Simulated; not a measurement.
# Hf2Ge2Te7, a composed functional: a self-consistent calculation at fixed positions

Program: an electronic-structure code (development build), plane waves with its own PAW datasets. The cell is a crystal's, with a point defect. It was generated, and needn't be a real material.

## Input

Lengths are in Å, energies in eV and positions fractional. Keys for the starting density, mixing and convergence are left out.

```yaml
crystal:
  lattice:
    - [4.050028, -0.038669, -0.092419]
    - [2.102522, -8.206016, -0.016641]
    - [0.254835, 0.040677, -11.386843]
  atoms:
    - { symbol: Hf, position: [0.670133, 0.684395, 0.768524] }
    - { symbol: Hf, position: [0.364833, 0.302336, 0.268213] }
    - { symbol: Ge, position: [0.20292, 0.536114, 0.458511] }
    - { symbol: Ge, position: [0.781661, 0.450958, 0.95669] }
    - { symbol: Te, position: [0.978767, 0.97907, 0.741228] }
    - { symbol: Te, position: [0.985647, 0.033161, 0.242501] }
    - { symbol: Te, position: [0.097257, 0.789087, 0.958682] }
    - { symbol: Te, position: [0.273727, 0.443605, 0.695084] }
    - { symbol: Te, position: [0.727807, 0.56475, 0.19079] }
    - { symbol: Te, position: [0.390821, 0.230621, 0.995084] }
    - { symbol: Te, position: [0.617536, 0.765141, 0.4942] }
kpoints:
  mp_grid: { grid: [5, 3, 2], shift: [0.5, 0.5, 0.5] }
magnetization:
  spin_polarized: false
scf:
  occupations: { method: fermi_dirac }
  lower_state_search: "off"
hamiltonian:
  pseudopotentials: { kind: paw }
  xc:
    exchange: { pbe: { weight: 1.0, kappa: 1.152, mu: 0.1315 } }
    correlation: lyp
basis:
  ecutwfc: 420
```

## Result

- Free energy: -87963.3256 eV per cell, -7996.6660 eV per atom (its zero depends on the PAW datasets)
- Energy extrapolated to zero smearing: -87963.3023 eV per cell
- Valence electrons: 192
- k-points at the start of the run: 15
- Spin: not polarised

Electrons near each atom are the smooth valence density's integral over a sphere (radii in Å: Hf 1.40, Ge 1.40, Te 1.40). The spheres may overlap, only waves up to 11 Å⁻¹ are summed, and the values aren't ionic charges.

| Atom | Electrons |
|---|---|
| Hf 1 | 23.76 |
| Hf 2 | 23.66 |
| Ge 3 | 12.73 |
| Ge 4 | 12.74 |
| Te 5 | 14.01 |
| Te 6 | 14.06 |
| Te 7 | 14.02 |
| Te 8 | 14.15 |
| Te 9 | 14.09 |
| Te 10 | 14.06 |
| Te 11 | 14.04 |

Long-wave Fourier components of the smooth valence density, as its integral over the cell times exp(-iG·r), in electrons:

| h k l | d, Å | Re | Im |
|---|---|---|---|
| 0 0 1 | 11.378 | 15.1 | 4.11 |
| 0 1 0 | 8.185 | -34.4 | 12.2 |
| 0 1 -1 | 6.669 | 42.6 | -11.6 |
| 0 1 1 | 6.620 | -35.8 | -14.1 |
| 0 0 2 | 5.689 | -31.8 | 10.9 |
| 0 1 -2 | 4.689 | -0.81 | 11.6 |
| 0 1 2 | 4.654 | -11.1 | 10.6 |
| 0 2 0 | 4.093 | -4.93 | 1.26 |
| 1 1 0 | 3.946 | -12.9 | 11.0 |
| 1 0 0 | 3.911 | -6.12 | -0.65 |
| 0 2 -1 | 3.861 | -10.7 | 1.16 |
| 0 2 1 | 3.841 | -10.0 | 2.89 |
| 0 0 3 | 3.793 | 7.38 | 7.31 |
| 1 1 1 | 3.778 | 20.6 | -9.45 |

This state isn't known to be the ground state.
